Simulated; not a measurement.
# Ba7F16, PBE: a self-consistent calculation at fixed positions

Program: an electronic-structure code (development build), plane waves with its own PAW datasets. The cell is a crystal's, with a point defect. It was generated, and needn't be a real material.

## Input

Lengths are in Å, energies in eV and positions fractional. Keys for the starting density, mixing and convergence are left out.

```yaml
crystal:
  lattice:
    - [0.0, 6.24710195, 6.24710195]
    - [6.24710195, 0.0, 6.24710195]
    - [6.24710195, 6.24710195, 0.0]
  atoms:
    - { symbol: Ba, position: [0.0, 0.0, 0.5] }
    - { symbol: Ba, position: [0.0, 0.5, 0.0] }
    - { symbol: Ba, position: [0.0, 0.5, 0.5] }
    - { symbol: Ba, position: [0.5, 0.0, 0.0] }
    - { symbol: Ba, position: [0.5, 0.0, 0.5] }
    - { symbol: Ba, position: [0.5, 0.5, 0.0] }
    - { symbol: Ba, position: [0.5, 0.5, 0.5] }
    - { symbol: F, position: [0.12861993, 0.12861993, 0.12861993], spin: 0.25 }
    - { symbol: F, position: [0.12861993, 0.12861993, 0.614140211], spin: 0.25 }
    - { symbol: F, position: [0.12861993, 0.614140211, 0.12861993], spin: 0.25 }
    - { symbol: F, position: [0.125, 0.625, 0.625] }
    - { symbol: F, position: [0.614140211, 0.12861993, 0.12861993], spin: 0.25 }
    - { symbol: F, position: [0.625, 0.125, 0.625] }
    - { symbol: F, position: [0.625, 0.625, 0.125] }
    - { symbol: F, position: [0.625, 0.625, 0.625] }
    - { symbol: F, position: [0.375, 0.375, 0.375] }
    - { symbol: F, position: [0.375, 0.375, 0.875] }
    - { symbol: F, position: [0.375, 0.875, 0.375] }
    - { symbol: F, position: [0.385859789, 0.87138007, 0.87138007], spin: 0.25 }
    - { symbol: F, position: [0.875, 0.375, 0.375] }
    - { symbol: F, position: [0.87138007, 0.385859789, 0.87138007], spin: 0.25 }
    - { symbol: F, position: [0.87138007, 0.87138007, 0.385859789], spin: 0.25 }
    - { symbol: F, position: [0.87138007, 0.87138007, 0.87138007], spin: 0.25 }
kpoints:
  mp_grid: { grid: [3, 3, 3], shift: [0.0, 0.0, 0.0] }
magnetization:
  spin_polarized: true
scf:
  occupations: { method: fermi_dirac }
hamiltonian:
  pseudopotentials: { kind: paw }
  xc: pbe
basis:
  ecutwfc: 420
```

## Result

- Free energy: -54616.5860 eV per cell, -2374.6342 eV per atom (its zero depends on the PAW datasets)
- Energy extrapolated to zero smearing: -54616.2819 eV per cell
- Valence electrons: 182
- k-points at the start of the run: 4
- Spin: collinear
- Total spin moment of the cell: about 1.6 μB

Electrons near each atom are the smooth valence density's integral over a sphere (radii in Å: Ba 1.40, F 0.96). The spheres may overlap, only waves up to 11 Å⁻¹ are summed, and the values aren't ionic charges. The spin moments are the program's own, from other spheres that don't overlap.

| Atom | Electrons | Spin moment, μB |
|---|---|---|
| Ba 1 | 7.35 | 0.00 |
| Ba 2 | 7.35 | 0.00 |
| Ba 3 | 7.35 | 0.00 |
| Ba 4 | 7.35 | 0.00 |
| Ba 5 | 7.35 | 0.00 |
| Ba 6 | 7.35 | 0.00 |
| Ba 7 | 7.35 | 0.00 |
| F 8 | 6.61 | 0.17 |
| F 9 | 6.61 | 0.17 |
| F 10 | 6.61 | 0.17 |
| F 11 | 6.68 | 0.02 |
| F 12 | 6.61 | 0.17 |
| F 13 | 6.68 | 0.02 |
| F 14 | 6.68 | 0.02 |
| F 15 | 6.68 | 0.02 |
| F 16 | 6.68 | 0.02 |
| F 17 | 6.68 | 0.02 |
| F 18 | 6.68 | 0.02 |
| F 19 | 6.61 | 0.17 |
| F 20 | 6.68 | 0.02 |
| F 21 | 6.61 | 0.17 |
| F 22 | 6.61 | 0.17 |
| F 23 | 6.61 | 0.17 |

Long-wave Fourier components of the smooth valence density, as its integral over the cell times exp(-iG·r), in electrons:

| h k l | d, Å | Re | Im |
|---|---|---|---|
| 0 0 1 | 7.213 | -9.11 | 0.00 |
| 0 1 0 | 7.213 | -9.11 | 0.00 |
| 1 0 0 | 7.213 | -9.11 | 0.00 |
| 1 1 1 | 7.213 | -9.11 | 0.00 |
| 0 1 1 | 6.247 | -9.71 | 0.00 |
| 1 0 1 | 6.247 | -9.71 | 0.00 |
| 1 1 0 | 6.247 | -9.71 | 0.00 |
| 0 1 -1 | 4.417 | -5.58 | 0.00 |
| 1 0 -1 | 4.417 | -5.58 | 0.00 |
| 1 1 2 | 4.417 | -5.58 | 0.00 |
| 1 2 1 | 4.417 | -5.58 | 0.00 |
| 1 -1 0 | 4.417 | -5.58 | 0.00 |
| 2 1 1 | 4.417 | -5.58 | 0.00 |
| 0 1 2 | 3.767 | -5.00 | 0.00 |

This state isn't known to be the ground state.
